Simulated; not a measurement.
# NS2Cl6Sb, r2SCAN: a self-consistent calculation at fixed positions

Program: an electronic-structure code (development build), plane waves with its own PAW datasets. The cell is a slab in vacuum. It was generated, and needn't be a real material.

## Input

Lengths are in Å, energies in eV and positions fractional. Keys for the starting density, mixing and convergence are left out.

```yaml
crystal:
  lattice:
    - [6.895334, 0.0, 0.0]
    - [-3.268935, 5.940313, 0.0]
    - [0.0, 0.0, 18.418463]
  atoms:
    - { symbol: "N", position: [0.675827, 0.448815, 0.132557] }
    - { symbol: S, position: [0.598884, 0.276746, 0.069708] }
    - { symbol: S, position: [0.764293, 0.60677, 0.189429] }
    - { symbol: Cl, position: [0.269045, 0.627248, 0.196088] }
    - { symbol: Cl, position: [0.08496, 0.274161, 0.062871] }
    - { symbol: Sb, position: [0.39932, 0.879968, 0.286688] }
    - { symbol: Cl, position: [0.088479, 0.804131, 0.027168] }
    - { symbol: Cl, position: [0.740048, 0.080361, 0.232558] }
    - { symbol: Cl, position: [0.604793, 0.817996, 0.028723] }
    - { symbol: Cl, position: [0.262881, 0.08736, 0.23152] }
kpoints:
  mp_grid: { grid: [3, 3, 1], shift: [0.0, 0.5, 0.0] }
magnetization:
  spin_polarized: false
scf:
  occupations: { method: fermi_dirac }
  lower_state_search: "off"
hamiltonian:
  pseudopotentials: { kind: paw }
  xc: r2scan
basis:
  ecutwfc: 500
```

## Result

- Free energy: -15196.2377 eV per cell, -1519.6238 eV per atom (its zero depends on the PAW datasets)
- Energy extrapolated to zero smearing: -15196.1239 eV per cell
- Valence electrons: 74
- k-points at the start of the run: 5
- Spin: not polarised

Electrons near each atom are the smooth valence density's integral over a sphere (radii in Å: N 1.02, S 1.32, Cl 1.28, Sb 1.40). The spheres may overlap, only waves up to 11 Å⁻¹ are summed, and the values aren't ionic charges.

| Atom | Electrons |
|---|---|
| N 1 | 5.50 |
| S 2 | 5.62 |
| S 3 | 6.18 |
| Cl 4 | 6.27 |
| Cl 5 | 5.94 |
| Sb 6 | 13.25 |
| Cl 7 | 5.92 |
| Cl 8 | 6.26 |
| Cl 9 | 5.94 |
| Cl 10 | 6.27 |

Long-wave Fourier components of the smooth valence density, as its integral over the cell times exp(-iG·r), in electrons:

| h k l | d, Å | Re | Im |
|---|---|---|---|
| 0 0 1 | 18.419 | 31.4 | -50.9 |
| 0 0 2 | 9.209 | -14.1 | -22.6 |
| 0 0 3 | 6.139 | 4.89 | 7.40 |
| 1 0 0 | 6.041 | -11.6 | -4.53 |
| 0 1 0 | 5.940 | 10.2 | 8.92 |
| 1 -1 0 | 5.885 | -13.1 | -1.05 |
| 1 0 1 | 5.740 | -2.90 | 16.1 |
| 1 0 -1 | 5.740 | 7.79 | -7.74 |
| 0 1 1 | 5.654 | 2.05 | -8.41 |
| 0 1 -1 | 5.654 | -9.28 | 8.89 |
| 1 -1 1 | 5.606 | 2.34 | 11.1 |
| 1 -1 -1 | 5.606 | 4.12 | -15.0 |
| 1 0 2 | 5.051 | 17.8 | 4.35 |
| 1 0 -2 | 5.051 | 4.74 | 9.81 |

This state isn't known to be the ground state.
